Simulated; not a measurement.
# Pr2Te6, PBE +U: a self-consistent calculation at fixed positions

Program: an electronic-structure code (development build), plane waves with its own PAW datasets. The cell is a known structure type with other elements put in, at an estimated volume. It was generated, and needn't be a real material.

## Input

Lengths are in Å, energies in eV and positions fractional. Keys for the starting density, mixing and convergence are left out.

```yaml
crystal:
  lattice:
    - [4.40523784, 0.0, 0.0]
    - [2.20261842, -12.86945765, 0.0]
    - [0.0, 0.0, -4.36320661]
  atoms:
    - { symbol: Pr, position: [0.8307, 0.3386, 0.75], spin: 2.0 }
    - { symbol: Pr, position: [0.1693, 0.6614, 0.25], spin: 2.0 }
    - { symbol: Te, position: [0.70448, 0.59104, 0.75] }
    - { symbol: Te, position: [0.29552, 0.40896, 0.25] }
    - { symbol: Te, position: [0.42939, 0.14122, 0.75] }
    - { symbol: Te, position: [0.57061, 0.85878, 0.25] }
    - { symbol: Te, position: [0.92947, 0.14106, 0.25] }
    - { symbol: Te, position: [0.07053, 0.85894, 0.75] }
kpoints:
  mp_grid: { grid: [4, 2, 4], shift: [0.0, 0.0, 0.0] }
magnetization:
  spin_polarized: true
scf:
  occupations: { method: gaussian, width: 0.043 }
hamiltonian:
  pseudopotentials: { kind: paw }
  xc: pbe
  hubbard:
    projectors: all-electron-ortho-atomic
    sites: [{ species: Pr, l: f, u_eff: 6.35 }]
basis:
  ecutwfc: 420
```

## Result

- Free energy: -55755.5328 eV per cell, -6969.4416 eV per atom (its zero depends on the PAW datasets)
- Energy extrapolated to zero smearing: -55755.5328 eV per cell
- Valence electrons: 122
- k-points at the start of the run: 18
- Spin: collinear
- Total spin moment of the cell: about 4.0 μB

Electrons near each atom are the smooth valence density's integral over a sphere (radii in Å: Pr 1.40, Te 1.40). The spheres may overlap, only waves up to 11 Å⁻¹ are summed, and the values aren't ionic charges. The spin moments are the program's own, from other spheres that don't overlap.

| Atom | Electrons | Spin moment, μB |
|---|---|---|
| Pr 1 | 10.32 | 2.01 |
| Pr 2 | 10.32 | 2.01 |
| Te 3 | 14.22 | -0.03 |
| Te 4 | 14.22 | -0.03 |
| Te 5 | 14.03 | -0.01 |
| Te 6 | 14.03 | -0.01 |
| Te 7 | 14.03 | -0.01 |
| Te 8 | 14.03 | -0.01 |

Long-wave Fourier components of the smooth valence density, as its integral over the cell times exp(-iG·r), in electrons:

| h k l | d, Å | Re | Im |
|---|---|---|---|
| 0 1 0 | 12.870 | 0.03 | 0.00 |
| 0 2 0 | 6.435 | -8.78 | 0.00 |
| 1 0 0 | 4.342 | 1.12 | 0.00 |
| 1 1 0 | 4.342 | 1.12 | 0.00 |
| 0 3 0 | 4.290 | -22.4 | 0.00 |
| 0 1 1 | 4.132 | 0.60 | 0.00 |
| 0 1 -1 | 4.132 | -0.60 | 0.00 |
| 1 2 0 | 3.919 | 2.37 | 0.00 |
| 1 -1 0 | 3.919 | 2.37 | 0.00 |
| 0 2 1 | 3.611 | 7.38 | 0.00 |
| 0 2 -1 | 3.611 | -7.38 | 0.00 |
| 1 3 0 | 3.347 | -13.2 | 0.00 |
| 1 -2 0 | 3.347 | -13.2 | 0.00 |
| 0 4 0 | 3.217 | -56.5 | 0.00 |

This state isn't known to be the ground state. An open f shell has many self-consistent states, and a run often ends in a higher one.
